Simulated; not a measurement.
# Sb2, a composed functional: a self-consistent calculation at fixed positions

Program: an electronic-structure code (development build), plane waves with its own PAW datasets. The cell matches entry 2310880 of the Crystallography Open Database, at 0.969 times its volume per atom.

## Input

Lengths are in Å, energies in eV and positions fractional. Keys for the starting density, mixing and convergence are left out.

```yaml
crystal:
  lattice:
    - [1.63322782, 0.94294021, 3.70459528]
    - [-1.63322782, 0.94294021, 3.70459528]
    - [0.0, -1.88589032, 3.70459528]
  atoms:
    - { symbol: Sb, position: [0.23364, 0.23364, 0.23364] }
    - { symbol: Sb, position: [0.76636, 0.76636, 0.76636] }
kpoints:
  mp_grid: { grid: [7, 7, 7], shift: [0.5, 0.5, 0.5] }
magnetization:
  spin_polarized: false
scf:
  occupations: { method: fermi_dirac }
  lower_state_search: "off"
hamiltonian:
  pseudopotentials: { kind: paw }
  xc: { exchange: slater, correlation: pbe }
basis:
  ecutwfc: 420
```

## Result

- Free energy: -12551.7432 eV per cell, -6275.8716 eV per atom (its zero depends on the PAW datasets)
- Energy extrapolated to zero smearing: -12551.7324 eV per cell
- Valence electrons: 30
- k-points at the start of the run: 44
- Spin: not polarised

Electrons near each atom are the smooth valence density's integral over a sphere (radii in Å: Sb 1.40). The spheres may overlap, only waves up to 11 Å⁻¹ are summed, and the values aren't ionic charges.

| Atom | Electrons |
|---|---|
| Sb 1 | 13.99 |
| Sb 2 | 13.99 |

Long-wave Fourier components of the smooth valence density, as its integral over the cell times exp(-iG·r), in electrons:

| h k l | d, Å | Re | Im |
|---|---|---|---|
| 1 1 1 | 3.705 | -6.27 | 0.00 |
| 0 0 1 | 2.741 | 1.71 | 0.00 |
| 0 1 0 | 2.741 | 1.71 | 0.00 |
| 1 0 0 | 2.741 | 1.71 | 0.00 |
| 0 1 1 | 2.521 | -14.8 | 0.00 |
| 1 1 0 | 2.521 | -14.8 | 0.00 |
| 1 0 1 | 2.521 | -14.8 | 0.00 |
| 1 1 2 | 1.982 | 10.5 | 0.00 |
| 1 2 1 | 1.982 | 10.5 | 0.00 |
| 2 1 1 | 1.982 | 10.5 | 0.00 |
| 2 2 2 | 1.852 | -8.50 | 0.00 |
| 1 2 2 | 1.748 | 4.84 | 0.00 |
| 2 1 2 | 1.748 | 4.84 | 0.00 |
| 2 2 1 | 1.748 | 4.84 | 0.00 |

This state isn't known to be the ground state.
